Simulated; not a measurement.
# Ca2Pt2O6, a composed functional: a self-consistent calculation at fixed positions

Program: an electronic-structure code (development build), plane waves with its own PAW datasets. The cell is strained, with displaced atoms. It was generated, and needn't be a real material.

## Input

Lengths are in Å, energies in eV and positions fractional. Keys for the starting density, mixing and convergence are left out.

```yaml
crystal:
  lattice:
    - [3.112774, -0.002602, -0.001829]
    - [1.560516, -4.909075, 0.025834]
    - [0.0043, 0.039642, -7.297226]
  atoms:
    - { symbol: Ca, position: [0.237094, 0.503646, 0.746291] }
    - { symbol: Ca, position: [0.751974, 0.502776, 0.250703] }
    - { symbol: Pt, position: [0.984012, 0.005189, 0.000664] }
    - { symbol: Pt, position: [0.002315, 0.996153, 0.492326] }
    - { symbol: O, position: [0.924083, 0.143399, 0.74938] }
    - { symbol: O, position: [0.057931, 0.847686, 0.241858] }
    - { symbol: O, position: [0.618227, 0.76193, 0.956313] }
    - { symbol: O, position: [0.378435, 0.240474, 0.461266] }
    - { symbol: O, position: [0.387678, 0.238321, 0.038089] }
    - { symbol: O, position: [0.616033, 0.759546, 0.544568] }
kpoints:
  mp_grid: { grid: [4, 2, 2], shift: [0, 0, 0] }
magnetization:
  spin_polarized: false
scf:
  occupations: { method: fermi_dirac }
hamiltonian:
  pseudopotentials: { kind: paw }
  xc:
    exchange: pbe
    correlation: pbe
    exx: [{ coeff: 0.203, omega: 0.526 }, { coeff: 0.088 }]
basis:
  ecutwfc: 420
```

## Result

The hybrid ran on the mesh above. Its free energy and density were then corrected to a 6×4×3 mesh, by adding the change that a PBE run showed between the two meshes.

- Free energy: -32086.2151 eV per cell, -3208.6215 eV per atom (its zero depends on the PAW datasets)
- Valence electrons: 92
- k-points at the start of the run: 12
- Spin: not polarised

Electrons near each atom are the smooth valence density's integral over a sphere (radii in Å: Ca 1.40, Pt 1.40, O 0.95). The spheres may overlap, only waves up to 11 Å⁻¹ are summed, and the values aren't ionic charges.

| Atom | Electrons |
|---|---|
| Ca 1 | 8.58 |
| Ca 2 | 8.60 |
| Pt 3 | 17.93 |
| Pt 4 | 17.76 |
| O 5 | 5.79 |
| O 6 | 5.84 |
| O 7 | 5.78 |
| O 8 | 5.78 |
| O 9 | 5.81 |
| O 10 | 5.78 |

Long-wave Fourier components of the smooth valence density, as the integral over the cell of the density times exp(-iG·r), in electrons:

| h k l | d, Å | Re | Im |
|---|---|---|---|
| 0 0 1 | 7.297 | 0.08 | -0.42 |
| 0 1 0 | 4.908 | 21.6 | 0.36 |
| 0 1 -1 | 4.093 | -2.56 | -0.10 |
| 0 1 1 | 4.052 | 3.51 | -0.92 |
| 0 0 2 | 3.648 | 18.8 | 0.28 |
| 1 1 0 | 2.969 | 15.4 | 1.47 |
| 1 0 0 | 2.966 | 16.4 | 1.39 |
| 0 1 -2 | 2.943 | 27.1 | -1.60 |
| 0 1 2 | 2.913 | 27.6 | 0.11 |
| 1 1 -1 | 2.752 | 3.49 | 1.35 |
| 1 0 1 | 2.752 | 4.05 | 0.78 |
| 1 1 1 | 2.748 | -3.09 | 0.26 |
| 1 0 -1 | 2.743 | -4.03 | 1.92 |
| 0 2 0 | 2.454 | 8.88 | -0.63 |

This state isn't known to be the ground state.
